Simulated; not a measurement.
# Li2Br4Cs2, revPBE0: a self-consistent calculation at fixed positions

Program: an electronic-structure code (development build), plane waves with its own PAW datasets. The cell is a known structure type with other elements put in, at an estimated volume. It was generated, and needn't be a real material.

## Input

Lengths are in Å, energies in eV and positions fractional. Keys for the starting density, mixing and convergence are left out.

```yaml
crystal:
  lattice:
    - [0.0, 4.364689, 0.0]
    - [7.561194, -2.182345, 0.0]
    - [0.0, 0.0, -7.655209]
  atoms:
    - { symbol: Li, position: [0.1029, 0.2058, 0.25] }
    - { symbol: Li, position: [0.8971, 0.7942, 0.75] }
    - { symbol: Br, position: [0.0, 0.0, 0.0] }
    - { symbol: Br, position: [0.0, 0.0, 0.5] }
    - { symbol: Br, position: [0.3038, 0.6076, 0.75] }
    - { symbol: Br, position: [0.6962, 0.3924, 0.25] }
    - { symbol: Cs, position: [0.6271, 0.2542, 0.75] }
    - { symbol: Cs, position: [0.3729, 0.7458, 0.25] }
kpoints:
  mp_grid: { grid: [3, 1, 1], shift: [0, 0, 0] }
magnetization:
  spin_polarized: false
scf:
  occupations: { method: fermi_dirac }
hamiltonian:
  pseudopotentials: { kind: paw }
  xc: revpbe0
basis:
  ecutwfc: 420
```

## Result

The hybrid ran on the mesh above. Its free energy and density were then corrected to a 4×3×3 mesh, by adding the change that a revPBE run showed between the two meshes.

- Free energy: -22937.2502 eV per cell, -2867.1563 eV per atom (its zero depends on the PAW datasets)
- Valence electrons: 52
- k-points at the start of the run: 2
- Spin: not polarised

Electrons near each atom are the smooth valence density's integral over a sphere (radii in Å: Li 1.40, Br 1.40, Cs 1.40). The spheres may overlap, only waves up to 11 Å⁻¹ are summed, and the values aren't ionic charges.

| Atom | Electrons |
|---|---|
| Li 1 | 2.73 |
| Li 2 | 2.73 |
| Br 3 | 6.19 |
| Br 4 | 6.19 |
| Br 5 | 6.15 |
| Br 6 | 6.15 |
| Cs 7 | 6.72 |
| Cs 8 | 6.72 |

Long-wave Fourier components of the smooth valence density, as the integral over the cell of the density times exp(-iG·r), in electrons:

| h k l | d, Å | Re | Im |
|---|---|---|---|
| 0 1 0 | 7.561 | 3.78 | 0.00 |
| 0 1 1 | 5.380 | 0.88 | 0.00 |
| 0 1 -1 | 5.380 | -0.88 | 0.00 |
| 1 0 0 | 4.194 | 2.57 | 0.00 |
| 1 -1 0 | 4.194 | 2.57 | 0.00 |
| 0 0 2 | 3.828 | -12.9 | 0.00 |
| 0 2 0 | 3.781 | -2.12 | 0.00 |
| 1 0 1 | 3.678 | -0.92 | 0.00 |
| 1 0 -1 | 3.678 | 0.92 | 0.00 |
| 1 -1 1 | 3.678 | 0.92 | 0.00 |
| 1 -1 -1 | 3.678 | -0.92 | 0.00 |
| 0 1 2 | 3.415 | 12.0 | 0.00 |
| 0 1 -2 | 3.415 | 12.0 | 0.00 |
| 0 2 1 | 3.390 | 4.54 | 0.00 |

This state isn't known to be the ground state.
